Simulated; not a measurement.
# Dy2Pb6, PBE: a self-consistent calculation at fixed positions

Program: an electronic-structure code (development build), plane waves with its own PAW datasets. The cell is a known structure type with other elements put in, at an estimated volume. It was generated, and needn't be a real material.

## Input

Lengths are in Å, energies in eV and positions fractional. Keys for the starting density, mixing and convergence are left out.

```yaml
crystal:
  lattice:
    - [4.76792445, 0.0, 4.76792445]
    - [0.0, 4.76792445, 0.0]
    - [4.76792445, 0.0, -4.76792445]
  atoms:
    - { symbol: Dy, position: [0.0, 0.0, 0.0] }
    - { symbol: Dy, position: [0.5, 0.0, 0.5] }
    - { symbol: Pb, position: [0.25, 0.5, 0.75] }
    - { symbol: Pb, position: [0.75, 0.5, 0.25] }
    - { symbol: Pb, position: [0.0, 0.0, 0.5] }
    - { symbol: Pb, position: [0.5, 0.0, 0.0] }
    - { symbol: Pb, position: [0.25, 0.5, 0.25] }
    - { symbol: Pb, position: [0.75, 0.5, 0.75] }
kpoints:
  mp_grid: { grid: [3, 4, 3], shift: [0.5, 0.0, 0.5] }
magnetization:
  spin_polarized: true
scf:
  occupations: { method: fermi_dirac }
hamiltonian:
  pseudopotentials: { kind: paw }
  xc: pbe
basis:
  ecutwfc: 420
```

## Result

- Free energy: -92651.6784 eV per cell, -11581.4598 eV per atom (its zero depends on the PAW datasets)
- Energy extrapolated to zero smearing: -92651.4993 eV per cell
- Valence electrons: 124
- k-points at the start of the run: 19 (the crystal's symmetry wasn't imposed)
- Spin: collinear
- Total spin moment of the cell: about 0.0 μB

Electrons near each atom are the smooth valence density's integral over a sphere (radii in Å: Dy 1.40, Pb 1.40). The spheres may overlap, only waves up to 11 Å⁻¹ are summed, and the values aren't ionic charges. The spin moments are the program's own, from other spheres that don't overlap.

| Atom | Electrons | Spin moment, μB |
|---|---|---|
| Dy 1 | 17.82 | -4.57 |
| Dy 2 | 17.82 | 4.58 |
| Pb 3 | 12.09 | 0.00 |
| Pb 4 | 12.09 | 0.00 |
| Pb 5 | 12.10 | 0.00 |
| Pb 6 | 12.10 | 0.00 |
| Pb 7 | 12.09 | 0.00 |
| Pb 8 | 12.09 | 0.00 |

Long-wave Fourier components of the smooth valence density, as its integral over the cell times exp(-iG·r), in electrons:

| h k l | d, Å | Re | Im |
|---|---|---|---|
| 0 1 0 | 4.768 | 11.0 | 0.00 |
| 1 0 1 | 4.768 | 11.0 | 0.00 |
| 1 0 -1 | 4.768 | 10.9 | 0.00 |
| 0 0 2 | 3.371 | 10.3 | 0.00 |
| 1 1 1 | 3.371 | 10.3 | 0.00 |
| 1 1 -1 | 3.371 | 10.3 | 0.00 |
| 1 -1 1 | 3.371 | 10.3 | 0.00 |
| 1 -1 -1 | 3.371 | 10.3 | 0.00 |
| 2 0 0 | 3.371 | 10.3 | 0.00 |
| 0 1 2 | 2.753 | 64.3 | 0.00 |
| 0 1 -2 | 2.753 | 64.3 | 0.00 |
| 2 1 0 | 2.753 | 64.3 | 0.00 |
| 2 -1 0 | 2.753 | 64.3 | 0.00 |
| 0 2 0 | 2.384 | 54.6 | 0.00 |

This state isn't known to be the ground state. An open f shell has many self-consistent states, and a run often ends in a higher one.
